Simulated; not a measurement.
# Ba2Cu4O4, PBE +U: a self-consistent calculation at fixed positions

Program: an electronic-structure code (development build), plane waves with its own PAW datasets. The cell matches entry 2002215 of the Crystallography Open Database, at 1.010 times its volume per atom.

## Input

Lengths are in Å, energies in eV and positions fractional. Keys for the starting density, mixing and convergence are left out.

```yaml
crystal:
  lattice:
    - [-2.87083851, 2.87083851, 5.04930422]
    - [2.87083851, -2.87083851, 5.04930422]
    - [2.87083851, 2.87083851, -5.04930422]
  atoms:
    - { symbol: Ba, position: [0.875, 0.125, 0.75] }
    - { symbol: Ba, position: [0.125, 0.875, 0.25] }
    - { symbol: Cu, position: [0.5, 0.5, 0.0] }
    - { symbol: Cu, position: [0.5, 0.0, 0.0] }
    - { symbol: Cu, position: [0.0, 0.5, 0.5] }
    - { symbol: Cu, position: [0.5, 0.5, 0.5] }
    - { symbol: O, position: [0.385, 0.135, 0.25] }
    - { symbol: O, position: [0.135, 0.385, 0.75] }
    - { symbol: O, position: [0.615, 0.865, 0.75] }
    - { symbol: O, position: [0.865, 0.615, 0.25] }
kpoints:
  mp_grid: { grid: [4, 4, 5], shift: [0.0, 0.0, 0.0] }
magnetization:
  spin_polarized: true
scf:
  occupations: { method: gaussian, width: 0.0704 }
hamiltonian:
  pseudopotentials: { kind: paw }
  xc: pbe
  hubbard: { projectors: atomic, sites: [{ species: Cu, l: d, u_eff: 4.64 }] }
basis:
  ecutwfc: 420
```

## Result

- Free energy: -40671.2207 eV per cell, -4067.1221 eV per atom (its zero depends on the PAW datasets)
- Energy extrapolated to zero smearing: -40671.2207 eV per cell
- Valence electrons: 120
- k-points at the start of the run: 27
- Spin: collinear, with every site's spin moment under 0.01 μB

Electrons near each atom are the smooth valence density's integral over a sphere (radii in Å: Ba 1.40, Cu 1.40, O 0.95). The spheres may overlap, only waves up to 11 Å⁻¹ are summed, and the values aren't ionic charges.

| Atom | Electrons |
|---|---|
| Ba 1 | 7.37 |
| Ba 2 | 7.37 |
| Cu 3 | 19.04 |
| Cu 4 | 19.04 |
| Cu 5 | 19.04 |
| Cu 6 | 19.04 |
| O 7 | 5.66 |
| O 8 | 5.66 |
| O 9 | 5.66 |
| O 10 | 5.66 |

Long-wave Fourier components of the smooth valence density, as its integral over the cell times exp(-iG·r), in electrons:

| h k l | d, Å | Re | Im |
|---|---|---|---|
| 0 1 0 | 4.991 | -26.0 | 0.00 |
| 0 1 -1 | 4.991 | 26.0 | 0.00 |
| 1 0 0 | 4.991 | -26.0 | 0.00 |
| 1 0 -1 | 4.991 | -26.0 | 0.00 |
| 0 2 -1 | 3.164 | 10.9 | 0.00 |
| 1 1 0 | 3.164 | -10.9 | 0.00 |
| 1 1 -2 | 3.164 | 10.9 | 0.00 |
| 2 0 -1 | 3.164 | -10.9 | 0.00 |
| 1 2 -2 | 2.904 | -35.5 | 0.00 |
| 1 2 -1 | 2.904 | -35.5 | 0.00 |
| 2 1 -2 | 2.904 | -35.5 | 0.00 |
| 2 1 -1 | 2.904 | 35.5 | 0.00 |
| 1 -1 1 | 2.871 | -23.8 | 0.00 |
| 1 -1 -1 | 2.871 | 23.8 | 0.00 |

This state isn't known to be the ground state.
